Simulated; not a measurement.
# Ba2B4Fe8, a composed functional: a self-consistent calculation at fixed positions

Program: an electronic-structure code (development build), plane waves with its own PAW datasets. The cell is a known structure type with other elements put in, at an estimated volume. It was generated, and needn't be a real material.

## Input

Lengths are in Å, energies in eV and positions fractional. Keys for the starting density, mixing and convergence are left out.

```yaml
crystal:
  lattice:
    - [5.16625, 0.0, 0.0]
    - [-2.583125, 4.474107, 0.0]
    - [0.0, 0.0, 8.679972]
  atoms:
    - { symbol: Ba, position: [0.0, 0.0, 0.25] }
    - { symbol: Ba, position: [0.0, 0.0, 0.75] }
    - { symbol: B, position: [0.33333, 0.66667, 0.046] }
    - { symbol: B, position: [0.66667, 0.33333, 0.546] }
    - { symbol: B, position: [0.33333, 0.66667, 0.454] }
    - { symbol: B, position: [0.66667, 0.33333, 0.954] }
    - { symbol: Fe, position: [0.33333, 0.66667, 0.25] }
    - { symbol: Fe, position: [0.66667, 0.33333, 0.75] }
    - { symbol: Fe, position: [0.647, 0.0, 0.0] }
    - { symbol: Fe, position: [0.647, 0.647, 0.5] }
    - { symbol: Fe, position: [0.0, 0.647, 0.0] }
    - { symbol: Fe, position: [0.353, 0.0, 0.5] }
    - { symbol: Fe, position: [0.353, 0.353, 0.0] }
    - { symbol: Fe, position: [0.0, 0.353, 0.5] }
kpoints:
  mp_grid: { grid: [4, 4, 2], shift: [0.0, 0.0, 0.0] }
magnetization:
  spin_polarized: false
scf:
  occupations: { method: fermi_dirac }
  lower_state_search: "off"
hamiltonian:
  pseudopotentials: { kind: paw }
  xc:
    exchange: { pbe: { weight: 1.0, kappa: 0.494, mu: 0.2766 } }
    correlation: { pbe: { weight: 1.0, beta: 0.0545 } }
basis:
  ecutwfc: 420
```

## Result

- Free energy: -48558.5302 eV per cell, -3468.4664 eV per atom (its zero depends on the PAW datasets)
- Energy extrapolated to zero smearing: -48558.0601 eV per cell
- Valence electrons: 160
- k-points at the start of the run: 8
- Spin: not polarised

Electrons near each atom are the smooth valence density's integral over a sphere (radii in Å: Ba 1.40, B 1.15, Fe 1.40). The spheres may overlap, only waves up to 11 Å⁻¹ are summed, and the values aren't ionic charges.

| Atom | Electrons |
|---|---|
| Ba 1 | 7.61 |
| Ba 2 | 7.61 |
| B 3 | 4.50 |
| B 4 | 4.50 |
| B 5 | 4.50 |
| B 6 | 4.50 |
| Fe 7 | 16.35 |
| Fe 8 | 16.35 |
| Fe 9 | 16.41 |
| Fe 10 | 16.41 |
| Fe 11 | 16.41 |
| Fe 12 | 16.41 |
| Fe 13 | 16.41 |
| Fe 14 | 16.41 |

Long-wave Fourier components of the smooth valence density, as its integral over the cell times exp(-iG·r), in electrons:

| h k l | d, Å | Re | Im |
|---|---|---|---|
| 0 1 0 | 4.474 | -11.9 | 0.00 |
| 1 0 0 | 4.474 | -11.9 | 0.00 |
| 1 -1 0 | 4.474 | -11.9 | 0.00 |
| 0 0 2 | 4.340 | 49.6 | 0.00 |
| 0 1 1 | 3.977 | 24.6 | 0.00 |
| 0 1 -1 | 3.977 | -24.6 | 0.00 |
| 1 0 1 | 3.977 | -24.6 | 0.00 |
| 1 0 -1 | 3.977 | 24.6 | 0.00 |
| 1 -1 1 | 3.977 | 24.6 | 0.00 |
| 1 -1 -1 | 3.977 | -24.6 | 0.00 |
| 0 1 2 | 3.115 | -3.08 | 0.00 |
| 0 1 -2 | 3.115 | -3.08 | 0.00 |
| 1 0 2 | 3.115 | -3.08 | 0.00 |
| 1 0 -2 | 3.115 | -3.08 | 0.00 |

This state isn't known to be the ground state.
